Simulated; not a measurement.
# Cl6Cs2Ag2, HSE06: a self-consistent calculation at fixed positions

Program: an electronic-structure code (development build), plane waves with its own PAW datasets. The cell matches entry 1509779 of the Crystallography Open Database, at 1.011 times its volume per atom.

## Input

Lengths are in Å, energies in eV and positions fractional. Keys for the starting density, mixing and convergence are left out.

```yaml
crystal:
  lattice:
    - [0.0, 7.248251, 0.0]
    - [7.248251, 0.0, 0.0]
    - [3.624125, 3.624125, -5.431446]
  atoms:
    - { symbol: Cl, position: [0.2164, 0.2164, 0.0] }
    - { symbol: Cl, position: [0.2164, 0.7836, 0.0] }
    - { symbol: Cl, position: [0.7836, 0.7836, 0.0] }
    - { symbol: Cl, position: [0.7836, 0.2164, 0.0] }
    - { symbol: Cs, position: [0.75, 0.25, 0.5] }
    - { symbol: Cs, position: [0.25, 0.75, 0.5] }
    - { symbol: Ag, position: [0.5, 0.5, 0.0] }
    - { symbol: Ag, position: [0.0, 0.0, 0.0] }
    - { symbol: Cl, position: [0.2904, 0.2904, 0.4192] }
    - { symbol: Cl, position: [0.7096, 0.7096, 0.5808] }
kpoints:
  mp_grid: { grid: [2, 2, 2], shift: [0, 0, 0] }
magnetization:
  spin_polarized: false
scf:
  occupations: { method: fermi_dirac }
hamiltonian:
  pseudopotentials: { kind: paw }
  xc: hse06
basis:
  ecutwfc: 420
```

## Result

The hybrid ran on the mesh above. Its free energy and density were then corrected to a 3×3×4 mesh, by adding the change that a PBE run showed between the two meshes.

- Free energy: -33030.4004 eV per cell, -3303.0400 eV per atom (its zero depends on the PAW datasets)
- Valence electrons: 98
- k-points at the start of the run: 4
- Spin: not polarised

Electrons near each atom are the smooth valence density's integral over a sphere (radii in Å: Cl 1.28, Cs 1.40, Ag 1.40). The spheres may overlap, only waves up to 11 Å⁻¹ are summed, and the values aren't ionic charges.

| Atom | Electrons |
|---|---|
| Cl 1 | 6.29 |
| Cl 2 | 6.29 |
| Cl 3 | 6.29 |
| Cl 4 | 6.29 |
| Cs 5 | 6.68 |
| Cs 6 | 6.68 |
| Ag 7 | 18.16 |
| Ag 8 | 18.55 |
| Cl 9 | 6.30 |
| Cl 10 | 6.30 |

Long-wave Fourier components of the smooth valence density, as its integral over the cell times exp(-iG·r), in electrons:

| h k l | d, Å | Re | Im |
|---|---|---|---|
| 0 1 0 | 6.029 | 1.87 | 0.00 |
| 0 1 1 | 6.029 | 1.87 | 0.00 |
| 1 0 0 | 6.029 | 1.87 | 0.00 |
| 1 0 1 | 6.029 | 1.87 | 0.00 |
| 0 0 1 | 5.431 | 33.3 | 0.00 |
| 1 1 1 | 5.125 | 32.7 | 0.00 |
| 1 -1 0 | 5.125 | 32.7 | 0.00 |
| 1 1 2 | 3.728 | 29.9 | 0.00 |
| 1 1 0 | 3.728 | 29.9 | 0.00 |
| 1 -1 1 | 3.728 | 29.9 | 0.00 |
| 1 -1 -1 | 3.728 | 29.9 | 0.00 |
| 0 2 1 | 3.624 | 29.2 | 0.00 |
| 2 0 1 | 3.624 | 29.2 | 0.00 |
| 0 1 2 | 3.239 | 8.58 | 0.00 |

This state isn't known to be the ground state.
